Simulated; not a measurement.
# BrCe2C2, r2SCAN +U with spin-orbit coupling: a self-consistent calculation at fixed positions

Program: an electronic-structure code (development build), plane waves with its own PAW datasets. The cell is a known structure type with other elements put in, at an estimated volume. It was generated, and needn't be a real material.

## Input

Lengths are in Å, energies in eV and positions fractional. Keys for the starting density, mixing and convergence are left out.

```yaml
crystal:
  lattice:
    - [0.0, 4.092579, 0.0]
    - [4.092579, 0.0, 0.0]
    - [2.04629, 2.04629, -6.567335]
  atoms:
    - { symbol: Br, position: [0.0, 0.0, 0.0] }
    - { symbol: Ce, position: [0.34759, 0.34759, 0.30482], spin: 1, spin_axis: [0.0, 1.0, 0.0] }
    - { symbol: Ce, position: [0.65241, 0.65241, 0.69518], spin: 1, spin_axis: [0.0, 1.0, 0.0] }
    - { symbol: C, position: [0.13816, 0.13816, 0.72368] }
    - { symbol: C, position: [0.86184, 0.86184, 0.27632] }
kpoints:
  mp_grid: { grid: [5, 5, 3], shift: [0.0, 0.0, 0.5] }
magnetization:
  noncollinear: true
  spin_orbit: true
scf:
  occupations: { method: methfessel_paxton, width: 0.2526 }
hamiltonian:
  pseudopotentials: { kind: paw_fr }
  xc: r2scan
  hubbard:
    projectors: all-electron-ortho-atomic
    sites: [{ species: Ce, l: f, u: 3.76, j: 0.72 }]
basis:
  ecutwfc: 500
```

## Result

- Free energy: -16438.9074 eV per cell, -3287.7815 eV per atom (its zero depends on the PAW datasets)
- Energy extrapolated to zero smearing: -16438.9093 eV per cell
- Valence electrons: 39
- k-points at the start of the run: 38
- Spin: spinor wavefunctions
- Total spin moment of the cell: about (0.0, 2.9, 0.0) μB

Electrons near each atom are the smooth valence density's integral over a sphere (radii in Å: Br 1.40, Ce 1.40, C 1.06). The spheres may overlap, only waves up to 11 Å⁻¹ are summed, and the values aren't ionic charges. The spin moments are the program's own, under a smooth weight round each atom that overlaps its neighbours', so an atom can show some of a neighbour's spin and they needn't add up to the total.

| Atom | Electrons | Spin moment (x, y, z), μB |
|---|---|---|
| Br 1 | 6.89 | 0.00, 0.14, 0.00 |
| Ce 2 | 9.25 | 0.00, 0.95, 0.00 |
| Ce 3 | 9.25 | 0.00, 0.95, 0.00 |
| C 4 | 3.75 | 0.00, 0.24, 0.00 |
| C 5 | 3.75 | 0.00, 0.24, 0.00 |

Eigenvalues of the Hubbard occupation matrices (spin and orbital together):

- Ce 2 4f: 0.00 0.00 0.00 0.01 0.01 0.01 0.01 0.01 0.01 0.01 0.02 0.03 0.03 0.99
- Ce 3 4f: 0.00 0.00 0.00 0.01 0.01 0.01 0.01 0.01 0.01 0.01 0.02 0.03 0.03 0.99

Long-wave Fourier components of the smooth valence density, as its integral over the cell times exp(-iG·r), in electrons:

| h k l | d, Å | Re | Im |
|---|---|---|---|
| 0 0 1 | 6.567 | -2.12 | 0.00 |
| 0 1 0 | 3.907 | 0.48 | 0.00 |
| 0 1 1 | 3.907 | 0.48 | 0.00 |
| 1 0 0 | 3.907 | 0.48 | 0.00 |
| 1 0 1 | 3.907 | 0.48 | 0.00 |
| 0 0 2 | 3.284 | -10.0 | 0.00 |
| 0 1 2 | 2.990 | 7.33 | 0.00 |
| 0 1 -1 | 2.990 | 7.32 | 0.00 |
| 1 0 2 | 2.990 | 7.32 | 0.00 |
| 1 0 -1 | 2.990 | 7.32 | 0.00 |
| 1 1 1 | 2.894 | 15.7 | 0.00 |
| 1 -1 0 | 2.894 | 15.7 | 0.00 |
| 1 -1 1 | 2.648 | -1.04 | 0.00 |
| 1 -1 -1 | 2.648 | -1.04 | 0.00 |

This state isn't known to be the ground state. An open f shell has many self-consistent states, and a run often ends in a higher one.
